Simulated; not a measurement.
# Mn4U2, PBE +U: a self-consistent calculation at fixed positions

Program: an electronic-structure code (development build), plane waves with its own PAW datasets. The cell matches entry 1537956 of the Crystallography Open Database, at 1.000 times its volume per atom.

## Input

Lengths are in Å, energies in eV and positions fractional. Keys for the starting density, mixing and convergence are left out.

```yaml
crystal:
  lattice:
    - [0.0, 3.57463395, 3.57463395]
    - [3.57463395, 0.0, 3.57463395]
    - [3.57463395, 3.57463395, 0.0]
  atoms:
    - { symbol: Mn, position: [0.625, 0.625, 0.625], spin: 4.5 }
    - { symbol: Mn, position: [0.125, 0.625, 0.625], spin: -4.5 }
    - { symbol: Mn, position: [0.625, 0.625, 0.125], spin: 4.5 }
    - { symbol: Mn, position: [0.625, 0.125, 0.625], spin: -4.5 }
    - { symbol: U, position: [0.0, 0.0, 0.0], spin: 2.0 }
    - { symbol: U, position: [0.25, 0.25, 0.25], spin: -2.0 }
kpoints:
  mp_grid: { grid: [4, 4, 4], shift: [0.0, 0.0, 0.0] }
magnetization:
  spin_polarized: true
scf:
  occupations: { method: fermi_dirac, width: 0.0349 }
hamiltonian:
  pseudopotentials: { kind: paw }
  xc: pbe
  hubbard:
    projectors: all-electron-ortho-atomic
    sites:
      - { species: Mn, l: d, u_eff: 4.49 }
      - { species: U, l: f, u_eff: 6.61 }
basis:
  ecutwfc: 420
```

## Result

- Free energy: -43756.1337 eV per cell, -7292.6889 eV per atom (its zero depends on the PAW datasets)
- Energy extrapolated to zero smearing: -43756.1252 eV per cell
- Valence electrons: 88
- k-points at the start of the run: 36 (the crystal's symmetry wasn't imposed)
- Spin: collinear
- Total spin moment of the cell: about 0.0 μB

Electrons near each atom are the smooth valence density's integral over a sphere (radii in Å: Mn 1.40, U 1.40). The spheres may overlap, only waves up to 11 Å⁻¹ are summed, and the values aren't ionic charges. The spin moments are the program's own, from other spheres that don't overlap.

| Atom | Electrons | Spin moment, μB |
|---|---|---|
| Mn 1 | 14.87 | 3.72 |
| Mn 2 | 14.87 | -3.72 |
| Mn 3 | 14.86 | 3.72 |
| Mn 4 | 14.87 | -3.72 |
| U 5 | 11.40 | 2.63 |
| U 6 | 11.40 | -2.63 |

Long-wave Fourier components of the smooth valence density, as the integral over the cell of the density times exp(-iG·r), in electrons:

| h k l | d, Å | Re | Im |
|---|---|---|---|
| 0 0 1 | 4.128 | -8.77 | 8.77 |
| 0 1 0 | 4.128 | -8.77 | 8.76 |
| 1 0 0 | 4.128 | -8.77 | 8.76 |
| 1 1 1 | 4.128 | -8.76 | -8.77 |
| 0 1 -1 | 2.528 | 7.96 | -0.01 |
| 1 0 -1 | 2.528 | 7.96 | -0.01 |
| 1 1 2 | 2.528 | 8.05 | 0.00 |
| 1 2 1 | 2.528 | 7.96 | -0.01 |
| 1 -1 0 | 2.528 | 8.05 | 0.00 |
| 2 1 1 | 2.528 | 7.96 | -0.01 |
| 0 1 2 | 2.156 | 14.0 | 14.0 |
| 0 2 1 | 2.156 | 14.0 | 14.0 |
| 1 0 2 | 2.156 | 14.0 | 14.0 |
| 1 1 -1 | 2.156 | 14.0 | -14.0 |

This state isn't known to be the ground state. An open f shell has many self-consistent states, and a run often ends in a higher one.
